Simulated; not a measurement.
# Rh4S8, PBE: a self-consistent calculation at fixed positions

Program: an electronic-structure code (development build), plane waves with its own PAW datasets. The cell is a known structure type with other elements put in, then strained and with its atoms displaced. It was generated, and needn't be a real material.

## Input

Lengths are in Å, energies in eV and positions fractional. Keys for the starting density, mixing and convergence are left out.

```yaml
crystal:
  lattice:
    - [5.727915, -0.061921, 0.000296]
    - [-0.061921, 5.770187, 0.01864]
    - [0.000296, 0.01864, 5.652193]
  atoms:
    - { symbol: Rh, position: [0.959271, 0.99773, 0.008579] }
    - { symbol: Rh, position: [0.491993, 0.988228, 0.52819] }
    - { symbol: Rh, position: [0.559518, 0.473398, 0.018565] }
    - { symbol: Rh, position: [0.99144, 0.50605, 0.499002] }
    - { symbol: S, position: [0.388065, 0.40305, 0.382225] }
    - { symbol: S, position: [0.13958, 0.685104, 0.903626] }
    - { symbol: S, position: [0.886917, 0.100177, 0.612245] }
    - { symbol: S, position: [0.617887, 0.920046, 0.095123] }
    - { symbol: S, position: [0.599784, 0.618634, 0.594431] }
    - { symbol: S, position: [0.892695, 0.436059, 0.109771] }
    - { symbol: S, position: [0.112685, 0.879056, 0.414314] }
    - { symbol: S, position: [0.364423, 0.128293, 0.855005] }
kpoints:
  mp_grid: { grid: [3, 3, 3], shift: [0.0, 0.0, 0.5] }
magnetization:
  spin_polarized: false
scf:
  occupations: { method: fermi_dirac }
  lower_state_search: "off"
hamiltonian:
  pseudopotentials: { kind: paw }
  xc: pbe
basis:
  ecutwfc: 420
```

## Result

- Free energy: -32829.4967 eV per cell, -2735.7914 eV per atom (its zero depends on the PAW datasets)
- Energy extrapolated to zero smearing: -32829.3857 eV per cell
- Valence electrons: 116
- k-points at the start of the run: 14
- Spin: not polarised

Electrons near each atom are the smooth valence density's integral over a sphere (radii in Å: Rh 1.40, S 1.32). The spheres may overlap, only waves up to 11 Å⁻¹ are summed, and the values aren't ionic charges.

| Atom | Electrons |
|---|---|
| Rh 1 | 16.80 |
| Rh 2 | 16.68 |
| Rh 3 | 16.71 |
| Rh 4 | 16.46 |
| S 5 | 5.54 |
| S 6 | 5.47 |
| S 7 | 5.52 |
| S 8 | 5.64 |
| S 9 | 5.61 |
| S 10 | 5.89 |
| S 11 | 5.56 |
| S 12 | 5.56 |

Long-wave Fourier components of the smooth valence density, as its integral over the cell times exp(-iG·r), in electrons:

| h k l | d, Å | Re | Im |
|---|---|---|---|
| 0 1 0 | 5.769 | 1.22 | 1.75 |
| 1 0 0 | 5.727 | 0.37 | 7.89 |
| 0 0 1 | 5.652 | -0.50 | 0.84 |
| 1 -1 0 | 4.109 | -1.65 | -6.07 |
| 0 1 1 | 4.051 | 0.54 | 2.92 |
| 0 1 -1 | 4.024 | 1.11 | -8.69 |
| 1 0 1 | 4.023 | 2.79 | 6.05 |
| 1 0 -1 | 4.022 | -1.21 | 9.84 |
| 1 1 0 | 4.021 | 0.95 | 0.19 |
| 1 -1 -1 | 3.331 | 33.4 | -0.47 |
| 1 -1 1 | 3.316 | 33.2 | -6.15 |
| 1 1 1 | 3.284 | 35.9 | 0.21 |
| 1 1 -1 | 3.269 | 34.0 | 5.62 |
| 0 2 0 | 2.885 | 43.5 | 4.05 |

This state isn't known to be the ground state.
